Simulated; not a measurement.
# Mo2O2Br2, PBE: a self-consistent calculation at fixed positions

Program: an electronic-structure code (development build), plane waves with its own PAW datasets. The cell is a known structure type with other elements put in, then strained and with its atoms displaced. It was generated, and needn't be a real material.

## Input

Lengths are in Å, energies in eV and positions fractional. Keys for the starting density, mixing and convergence are left out.

```yaml
crystal:
  lattice:
    - [3.737265, -0.030421, -0.077377]
    - [-0.027238, 3.316331, -0.075243]
    - [-0.172689, -0.18755, 8.244419]
  atoms:
    - { symbol: Mo, position: [0.245506, 0.241963, 0.105016] }
    - { symbol: Mo, position: [0.754893, 0.744306, 0.885939] }
    - { symbol: O, position: [0.25891, 0.74655, 0.96703] }
    - { symbol: O, position: [0.750073, 0.229445, 0.04152] }
    - { symbol: Br, position: [0.249199, 0.736744, 0.331361] }
    - { symbol: Br, position: [0.756316, 0.241925, 0.676817] }
kpoints:
  mp_grid: { grid: [5, 5, 3], shift: [0.5, 0.0, 0.5] }
magnetization:
  spin_polarized: false
scf:
  occupations: { method: fermi_dirac }
  lower_state_search: "off"
hamiltonian:
  pseudopotentials: { kind: paw }
  xc: pbe
basis:
  ecutwfc: 420
```

## Result

- Free energy: -16611.3504 eV per cell, -2768.5584 eV per atom (its zero depends on the PAW datasets)
- Energy extrapolated to zero smearing: -16611.2426 eV per cell
- Valence electrons: 54
- k-points at the start of the run: 38
- Spin: not polarised

Electrons near each atom are the smooth valence density's integral over a sphere (radii in Å: Mo 1.40, O 0.95, Br 1.40). The spheres may overlap, only waves up to 11 Å⁻¹ are summed, and the values aren't ionic charges.

| Atom | Electrons |
|---|---|
| Mo 1 | 13.42 |
| Mo 2 | 13.31 |
| O 3 | 5.93 |
| O 4 | 5.92 |
| Br 5 | 6.25 |
| Br 6 | 6.36 |

Long-wave Fourier components of the smooth valence density, as its integral over the cell times exp(-iG·r), in electrons:

| h k l | d, Å | Re | Im |
|---|---|---|---|
| 0 0 1 | 8.233 | 25.0 | 0.41 |
| 0 0 2 | 4.116 | 7.91 | 0.04 |
| 1 0 0 | 3.734 | 0.47 | 0.03 |
| 1 0 -1 | 3.456 | 15.3 | -0.27 |
| 1 0 1 | 3.348 | -14.6 | -0.11 |
| 0 1 0 | 3.313 | 0.51 | 0.02 |
| 0 1 -1 | 3.124 | 7.47 | -0.10 |
| 0 1 1 | 3.026 | -6.17 | -0.57 |
| 1 0 -2 | 2.826 | 6.05 | -1.10 |
| 0 0 3 | 2.744 | 4.47 | -1.44 |
| 1 0 2 | 2.709 | -6.33 | -1.32 |
| 0 1 -2 | 2.641 | 20.7 | 0.74 |
| 0 1 2 | 2.525 | -18.5 | -1.37 |
| 1 -1 0 | 2.501 | 1.09 | 0.58 |

This state isn't known to be the ground state.
